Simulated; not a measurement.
# OH, a composed functional: a self-consistent calculation at fixed positions

Program: an electronic-structure code (development build), plane waves with its own PAW datasets. The system is an isolated atom, molecule or cluster in a periodic box.

## Input

Lengths are in Å, energies in eV and positions fractional. Keys for the starting density, mixing and convergence are left out.

```yaml
crystal:
  lattice:
    - [10.387816, 0.0, 0.0]
    - [0.0, 10.648524, 0.0]
    - [0.0, 0.0, 11.024966]
  atoms:
    - { symbol: O, position: [0.479160714, 0.468192338, 0.471726696], spin: 1.0 }
    - { symbol: H, position: [0.520839286, 0.531807662, 0.528273304] }
kpoints:
  mp_grid: { grid: [1, 1, 1], shift: [0.0, 0.0, 0.0] }
magnetization:
  spin_polarized: true
scf:
  occupations: { method: gaussian, width: 0.0102 }
hamiltonian:
  pseudopotentials: { kind: paw }
  xc: { exchange: r2scan, correlation: pbesol }
basis:
  ecutwfc: 500
```

## Result

- Free energy: -582.8312 eV per cell, -291.4156 eV per atom (its zero depends on the PAW datasets)
- Energy extrapolated to zero smearing: -582.8312 eV per cell
- Valence electrons: 7
- k-points at the start of the run: 1
- Spin: collinear
- Total spin moment of the cell: about 1.0 μB

Electrons near each atom are the smooth valence density's integral over a sphere (radii in Å: O 0.95, H 0.66). The spheres may overlap, only waves up to 11 Å⁻¹ are summed, and the values aren't ionic charges. The spin moments are the program's own, from other spheres that don't overlap.

| Atom | Electrons | Spin moment, μB |
|---|---|---|
| O 1 | 5.48 | 0.36 |
| H 2 | 0.94 | -0.01 |

Long-wave Fourier components of the smooth valence density, as its integral over the cell times exp(-iG·r), in electrons:

| h k l | d, Å | Re | Im |
|---|---|---|---|
| 0 0 1 | 11.025 | -6.71 | -0.98 |
| 0 1 0 | 10.649 | -6.66 | -1.09 |
| 1 0 0 | 10.388 | -6.70 | -0.72 |
| 0 1 1 | 7.659 | 6.13 | 1.97 |
| 0 1 -1 | 7.659 | 6.63 | 0.12 |
| 1 0 1 | 7.561 | 6.28 | 1.62 |
| 1 0 -1 | 7.561 | 6.55 | -0.25 |
| 1 1 0 | 7.436 | 6.22 | 1.73 |
| 1 -1 0 | 7.436 | 6.53 | -0.37 |
| 1 1 1 | 6.165 | -5.60 | -2.52 |
| 1 1 -1 | 6.165 | -6.33 | -0.79 |
| 1 -1 1 | 6.165 | -6.37 | -0.56 |
| 1 -1 -1 | 6.165 | -6.15 | 1.25 |
| 0 0 2 | 5.513 | 5.90 | 1.77 |

This state isn't known to be the ground state.
